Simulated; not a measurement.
# Ca8F15, r2SCAN: a self-consistent calculation at fixed positions

Program: an electronic-structure code (development build), plane waves with its own PAW datasets. The cell is a crystal's, with a point defect. It was generated, and needn't be a real material.

## Input

Lengths are in Å, energies in eV and positions fractional. Keys for the starting density, mixing and convergence are left out.

```yaml
crystal:
  lattice:
    - [0.0, 5.50621814, 5.50621814]
    - [5.50621814, 0.0, 5.50621814]
    - [5.50621814, 5.50621814, 0.0]
  atoms:
    - { symbol: Ca, position: [0.0, 0.0, 0.0], spin: 0.25 }
    - { symbol: Ca, position: [0.0, 0.0, 0.5], spin: 0.25 }
    - { symbol: Ca, position: [0.0, 0.5, 0.0], spin: 0.25 }
    - { symbol: Ca, position: [0.0, 0.5, 0.5] }
    - { symbol: Ca, position: [0.5, 0.0, 0.0], spin: 0.25 }
    - { symbol: Ca, position: [0.5, 0.0, 0.5] }
    - { symbol: Ca, position: [0.5, 0.5, 0.0] }
    - { symbol: Ca, position: [0.5, 0.5, 0.5] }
    - { symbol: F, position: [0.125, 0.125, 0.125] }
    - { symbol: F, position: [0.125, 0.125, 0.625] }
    - { symbol: F, position: [0.125, 0.625, 0.125] }
    - { symbol: F, position: [0.125, 0.625, 0.625] }
    - { symbol: F, position: [0.625, 0.125, 0.125] }
    - { symbol: F, position: [0.625, 0.125, 0.625] }
    - { symbol: F, position: [0.625, 0.625, 0.125] }
    - { symbol: F, position: [0.625, 0.625, 0.625] }
    - { symbol: F, position: [0.375, 0.375, 0.375] }
    - { symbol: F, position: [0.375, 0.375, 0.875] }
    - { symbol: F, position: [0.375, 0.875, 0.375] }
    - { symbol: F, position: [0.375, 0.875, 0.875] }
    - { symbol: F, position: [0.875, 0.375, 0.375] }
    - { symbol: F, position: [0.875, 0.375, 0.875] }
    - { symbol: F, position: [0.875, 0.875, 0.375] }
kpoints:
  mp_grid: { grid: [3, 3, 3], shift: [0.0, 0.0, 0.0] }
magnetization:
  spin_polarized: true
scf:
  occupations: { method: gaussian, width: 0.0494 }
hamiltonian:
  pseudopotentials: { kind: paw }
  xc: r2scan
basis:
  ecutwfc: 500
```

## Result

- Free energy: -26770.9586 eV per cell, -1163.9547 eV per atom (its zero depends on the PAW datasets)
- Energy extrapolated to zero smearing: -26770.9586 eV per cell
- Valence electrons: 185
- k-points at the start of the run: 4
- Spin: collinear
- Total spin moment of the cell: about 1.0 μB

Electrons near each atom are the smooth valence density's integral over a sphere (radii in Å: Ca 1.40, F 0.96). The spheres may overlap, only waves up to 11 Å⁻¹ are summed, and the values aren't ionic charges. The spin moments are the program's own, from other spheres that don't overlap.

| Atom | Electrons | Spin moment, μB |
|---|---|---|
| Ca 1 | 8.44 | 0.03 |
| Ca 2 | 8.44 | 0.03 |
| Ca 3 | 8.44 | 0.03 |
| Ca 4 | 8.45 | 0.00 |
| Ca 5 | 8.44 | 0.03 |
| Ca 6 | 8.45 | 0.00 |
| Ca 7 | 8.45 | 0.00 |
| Ca 8 | 8.45 | 0.00 |
| F 9 | 6.76 | 0.01 |
| F 10 | 6.76 | 0.01 |
| F 11 | 6.76 | 0.01 |
| F 12 | 6.76 | 0.01 |
| F 13 | 6.76 | 0.01 |
| F 14 | 6.76 | 0.01 |
| F 15 | 6.76 | 0.01 |
| F 16 | 6.76 | 0.00 |
| F 17 | 6.76 | 0.00 |
| F 18 | 6.76 | 0.00 |
| F 19 | 6.76 | 0.00 |
| F 20 | 6.76 | 0.00 |
| F 21 | 6.76 | 0.00 |
| F 22 | 6.76 | 0.00 |
| F 23 | 6.76 | 0.00 |

Long-wave Fourier components of the smooth valence density, as its integral over the cell times exp(-iG·r), in electrons:

| h k l | d, Å | Re | Im |
|---|---|---|---|
| 0 0 1 | 6.358 | -4.69 | -4.68 |
| 0 1 0 | 6.358 | -4.69 | -4.68 |
| 1 0 0 | 6.358 | -4.69 | -4.68 |
| 1 1 1 | 6.358 | 4.69 | -4.68 |
| 0 1 1 | 5.506 | 0.00 | -6.53 |
| 1 0 1 | 5.506 | 0.00 | -6.53 |
| 1 1 0 | 5.506 | 0.00 | -6.53 |
| 0 1 -1 | 3.893 | -6.04 | 0.00 |
| 1 0 -1 | 3.893 | -6.04 | 0.00 |
| 1 1 2 | 3.893 | 6.04 | 0.00 |
| 1 -1 0 | 3.893 | -6.04 | 0.00 |
| 1 2 1 | 3.893 | 6.04 | 0.00 |
| 2 1 1 | 3.893 | 6.04 | 0.00 |
| 0 1 2 | 3.320 | 4.04 | -4.06 |

This state isn't known to be the ground state.
